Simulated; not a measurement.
# MnBa7O8, LDA +U: a self-consistent calculation at fixed positions

Program: an electronic-structure code (development build), plane waves with its own PAW datasets. The cell is a crystal's, with a point defect. It was generated, and needn't be a real material.

## Input

Lengths are in Å, energies in eV and positions fractional. Keys for the starting density, mixing and convergence are left out.

```yaml
crystal:
  lattice:
    - [0.0, 5.53024922, 5.53024922]
    - [5.53024922, 0.0, 5.53024922]
    - [5.53024922, 5.53024922, 0.0]
  atoms:
    - { symbol: Mn, position: [0.0, 0.0, 0.0], spin: 5.0 }
    - { symbol: Ba, position: [0.0, 0.0, 0.5] }
    - { symbol: Ba, position: [0.0, 0.5, 0.0] }
    - { symbol: Ba, position: [0.0, 0.5, 0.5] }
    - { symbol: Ba, position: [0.5, 0.0, 0.0] }
    - { symbol: Ba, position: [0.5, 0.0, 0.5] }
    - { symbol: Ba, position: [0.5, 0.5, 0.0] }
    - { symbol: Ba, position: [0.5, 0.5, 0.5] }
    - { symbol: O, position: [0.25, 0.25, 0.25] }
    - { symbol: O, position: [0.25, 0.25, 0.75] }
    - { symbol: O, position: [0.25, 0.75, 0.25] }
    - { symbol: O, position: [0.25, 0.75, 0.75] }
    - { symbol: O, position: [0.75, 0.25, 0.25] }
    - { symbol: O, position: [0.75, 0.25, 0.75] }
    - { symbol: O, position: [0.75, 0.75, 0.25] }
    - { symbol: O, position: [0.75, 0.75, 0.75] }
kpoints:
  mp_grid: { grid: [3, 3, 3], shift: [0.0, 0.0, 0.0] }
magnetization:
  spin_polarized: true
scf:
  occupations: { method: fermi_dirac, width: 0.0432 }
hamiltonian:
  pseudopotentials: { kind: paw }
  xc: lda
  hubbard:
    projectors: all-electron-ortho-atomic
    sites: [{ species: Mn, l: d, u_eff: 2.75 }]
basis:
  ecutwfc: 420
```

## Result

- Free energy: -48755.7054 eV per cell, -3047.2316 eV per atom (its zero depends on the PAW datasets)
- Energy extrapolated to zero smearing: -48755.7054 eV per cell
- Valence electrons: 133
- k-points at the start of the run: 4
- Spin: collinear
- Total spin moment of the cell: about 5.0 μB

Electrons near each atom are the smooth valence density's integral over a sphere (radii in Å: Mn 1.40, Ba 1.40, O 0.95). The spheres may overlap, only waves up to 11 Å⁻¹ are summed, and the values aren't ionic charges. The spin moments are the program's own, from other spheres that don't overlap.

| Atom | Electrons | Spin moment, μB |
|---|---|---|
| Mn 1 | 13.41 | 4.62 |
| Ba 2 | 7.41 | 0.00 |
| Ba 3 | 7.41 | 0.00 |
| Ba 4 | 7.41 | 0.00 |
| Ba 5 | 7.41 | 0.00 |
| Ba 6 | 7.41 | 0.00 |
| Ba 7 | 7.41 | 0.00 |
| Ba 8 | 7.40 | 0.00 |
| O 9 | 5.55 | 0.00 |
| O 10 | 5.51 | 0.01 |
| O 11 | 5.51 | 0.01 |
| O 12 | 5.51 | 0.01 |
| O 13 | 5.51 | 0.01 |
| O 14 | 5.51 | 0.01 |
| O 15 | 5.51 | 0.01 |
| O 16 | 5.55 | 0.00 |

Eigenvalues of the Hubbard occupation matrices (spin up; spin down):

- Mn 1 3d: 1.00 1.00 1.00 1.00 1.00; 0.02 0.02 0.02 0.07 0.07

Long-wave Fourier components of the smooth valence density, as its integral over the cell times exp(-iG·r), in electrons:

| h k l | d, Å | Re | Im |
|---|---|---|---|
| 0 0 1 | 6.386 | 5.88 | 0.00 |
| 0 1 0 | 6.386 | 5.88 | 0.00 |
| 1 0 0 | 6.386 | 5.88 | 0.00 |
| 1 1 1 | 6.386 | 5.88 | 0.00 |
| 0 1 1 | 5.530 | 5.93 | 0.00 |
| 1 0 1 | 5.530 | 5.93 | 0.00 |
| 1 1 0 | 5.530 | 5.93 | 0.00 |
| 0 1 -1 | 3.910 | 6.50 | 0.00 |
| 1 0 -1 | 3.910 | 6.50 | 0.00 |
| 1 1 2 | 3.910 | 6.50 | 0.00 |
| 1 2 1 | 3.910 | 6.50 | 0.00 |
| 1 -1 0 | 3.910 | 6.50 | 0.00 |
| 2 1 1 | 3.910 | 6.50 | 0.00 |
| 0 1 2 | 3.335 | 6.67 | 0.00 |

This state isn't known to be the ground state.
